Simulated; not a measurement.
# Cs2Fe4S6, r2SCAN +U: a self-consistent calculation at fixed positions

Program: an electronic-structure code (development build), plane waves with its own PAW datasets. The cell matches entry 9013450 of the Crystallography Open Database, at 1.018 times its volume per atom.

## Input

Lengths are in Å, energies in eV and positions fractional. Keys for the starting density, mixing and convergence are left out.

```yaml
crystal:
  lattice:
    - [4.78758195, 5.82528618, 0.0]
    - [4.78758195, -5.82528618, 0.0]
    - [0.0, 0.0, -5.51417106]
  atoms:
    - { symbol: Cs, position: [0.6684, 0.3316, 0.75] }
    - { symbol: Cs, position: [0.3316, 0.6684, 0.25] }
    - { symbol: Fe, position: [0.8582, 0.8582, 0.0] }
    - { symbol: Fe, position: [0.1418, 0.1418, 0.5] }
    - { symbol: Fe, position: [0.1418, 0.1418, 0.0] }
    - { symbol: Fe, position: [0.8582, 0.8582, 0.5] }
    - { symbol: S, position: [0.1155, 0.8845, 0.75] }
    - { symbol: S, position: [0.8845, 0.1155, 0.25] }
    - { symbol: S, position: [0.6234, 0.837, 0.75] }
    - { symbol: S, position: [0.3766, 0.163, 0.25] }
    - { symbol: S, position: [0.837, 0.6234, 0.25] }
    - { symbol: S, position: [0.163, 0.3766, 0.75] }
  symmetry: { detect: false, time_reversal: true }
kpoints:
  mp_grid: { grid: [3, 3, 3], shift: [0.5, 0.5, 0.5] }
magnetization:
  spin_polarized: true
scf:
  occupations: { method: methfessel_paxton, width: 0.0215 }
  lower_state_search: "off"
hamiltonian:
  pseudopotentials: { kind: paw }
  xc: r2scan
  hubbard:
    projectors: all-electron-ortho-atomic
    sites: [{ species: Fe, l: d, u: 4.33, j: 0.54 }]
total_charge: -2
basis:
  ecutwfc: 500
```

## Result

- Free energy: -34741.8098 eV per cell, -2895.1508 eV per atom (its zero depends on the PAW datasets)
- Energy extrapolated to zero smearing: -34741.8098 eV per cell
- Valence electrons: 120
- k-points at the start of the run: 14
- Spin: collinear
- Total spin moment of the cell: about 0.0 μB

Electrons near each atom are the smooth valence density's integral over a sphere (radii in Å: Cs 1.40, Fe 1.40, S 1.32). The spheres may overlap, only waves up to 11 Å⁻¹ are summed, and the values aren't ionic charges. The spin moments are the program's own, from other spheres that don't overlap.

| Atom | Electrons | Spin moment, μB |
|---|---|---|
| Cs 1 | 6.72 | 0.00 |
| Cs 2 | 6.72 | 0.00 |
| Fe 3 | 15.79 | 3.25 |
| Fe 4 | 15.79 | -3.25 |
| Fe 5 | 15.81 | 3.17 |
| Fe 6 | 15.81 | -3.17 |
| S 7 | 5.60 | 0.00 |
| S 8 | 5.60 | 0.00 |
| S 9 | 5.55 | 0.03 |
| S 10 | 5.55 | -0.03 |
| S 11 | 5.55 | 0.03 |
| S 12 | 5.55 | -0.03 |

Long-wave Fourier components of the smooth valence density, as its integral over the cell times exp(-iG·r), in electrons:

| h k l | d, Å | Re | Im |
|---|---|---|---|
| 0 1 0 | 7.397 | 36.3 | 0.00 |
| 1 0 0 | 7.397 | 36.3 | 0.00 |
| 1 -1 0 | 5.825 | 56.3 | 0.00 |
| 1 1 0 | 4.788 | -9.06 | 0.00 |
| 0 1 1 | 4.421 | 2.04 | 0.00 |
| 0 1 -1 | 4.421 | -2.04 | 0.00 |
| 1 0 1 | 4.421 | -2.04 | 0.00 |
| 1 0 -1 | 4.421 | 2.04 | 0.00 |
| 1 -1 1 | 4.005 | 0.31 | 0.00 |
| 1 -1 -1 | 4.005 | -0.31 | 0.00 |
| 0 2 0 | 3.699 | -17.2 | 0.00 |
| 2 0 0 | 3.699 | -17.2 | 0.00 |
| 1 1 1 | 3.615 | 0.00 | -0.10 |
| 1 1 -1 | 3.615 | 0.00 | -0.10 |

This state isn't known to be the ground state.
